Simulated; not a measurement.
# Ru3B2Ce, PBE: a self-consistent calculation at fixed positions

Program: an electronic-structure code (development build), plane waves with its own PAW datasets. The cell matches entry 1510974 of the Crystallography Open Database, at 1.000 times its volume per atom.

## Input

Lengths are in Å, energies in eV and positions fractional. Keys for the starting density, mixing and convergence are left out.

```yaml
crystal:
  lattice:
    - [5.527, 0.0, 0.0]
    - [-2.7635, 4.78652, 0.0]
    - [0.0, 0.0, 2.991]
  atoms:
    - { symbol: Ru, position: [0.5, 0.0, 0.5] }
    - { symbol: Ru, position: [0.5, 0.5, 0.5] }
    - { symbol: Ru, position: [0.0, 0.5, 0.5] }
    - { symbol: B, position: [0.3333, 0.6667, 0.0] }
    - { symbol: B, position: [0.6666, 0.3333, 0.0] }
    - { symbol: Ce, position: [0.0, 0.0, 0.0] }
kpoints:
  mp_grid: { grid: [4, 4, 6], shift: [0.0, 0.0, 0.0] }
magnetization:
  spin_polarized: false
scf:
  occupations: { method: fermi_dirac }
  lower_state_search: "off"
hamiltonian:
  pseudopotentials: { kind: paw }
  xc: pbe
basis:
  ecutwfc: 420
```

## Result

- Free energy: -24526.5334 eV per cell, -4087.7556 eV per atom (its zero depends on the PAW datasets)
- Energy extrapolated to zero smearing: -24526.4476 eV per cell
- Valence electrons: 66
- k-points at the start of the run: 28
- Spin: not polarised

Electrons near each atom are the smooth valence density's integral over a sphere (radii in Å: Ru 1.40, B 1.15, Ce 1.40). The spheres may overlap, only waves up to 11 Å⁻¹ are summed, and the values aren't ionic charges.

| Atom | Electrons |
|---|---|
| Ru 1 | 15.54 |
| Ru 2 | 15.54 |
| Ru 3 | 15.54 |
| B 4 | 3.19 |
| B 5 | 3.19 |
| Ce 6 | 9.50 |

Long-wave Fourier components of the smooth valence density, as its integral over the cell times exp(-iG·r), in electrons:

| h k l | d, Å | Re | Im |
|---|---|---|---|
| 1 0 0 | 4.787 | -7.18 | 0.00 |
| 1 -1 0 | 4.787 | -7.18 | 0.00 |
| 0 1 0 | 4.787 | -7.18 | 0.00 |
| 0 0 1 | 2.991 | -21.6 | 0.00 |
| 2 -1 0 | 2.764 | -2.78 | 0.00 |
| 1 1 0 | 2.764 | -2.78 | 0.00 |
| 1 -2 0 | 2.764 | -2.78 | 0.00 |
| 1 0 1 | 2.537 | 10.3 | 0.00 |
| 1 0 -1 | 2.537 | 10.3 | 0.00 |
| 1 -1 1 | 2.537 | 10.3 | 0.00 |
| 1 -1 -1 | 2.537 | 10.3 | 0.00 |
| 0 1 1 | 2.537 | 10.3 | 0.00 |
| 0 1 -1 | 2.537 | 10.3 | 0.00 |
| 2 0 0 | 2.393 | 24.3 | 0.00 |

This state isn't known to be the ground state.
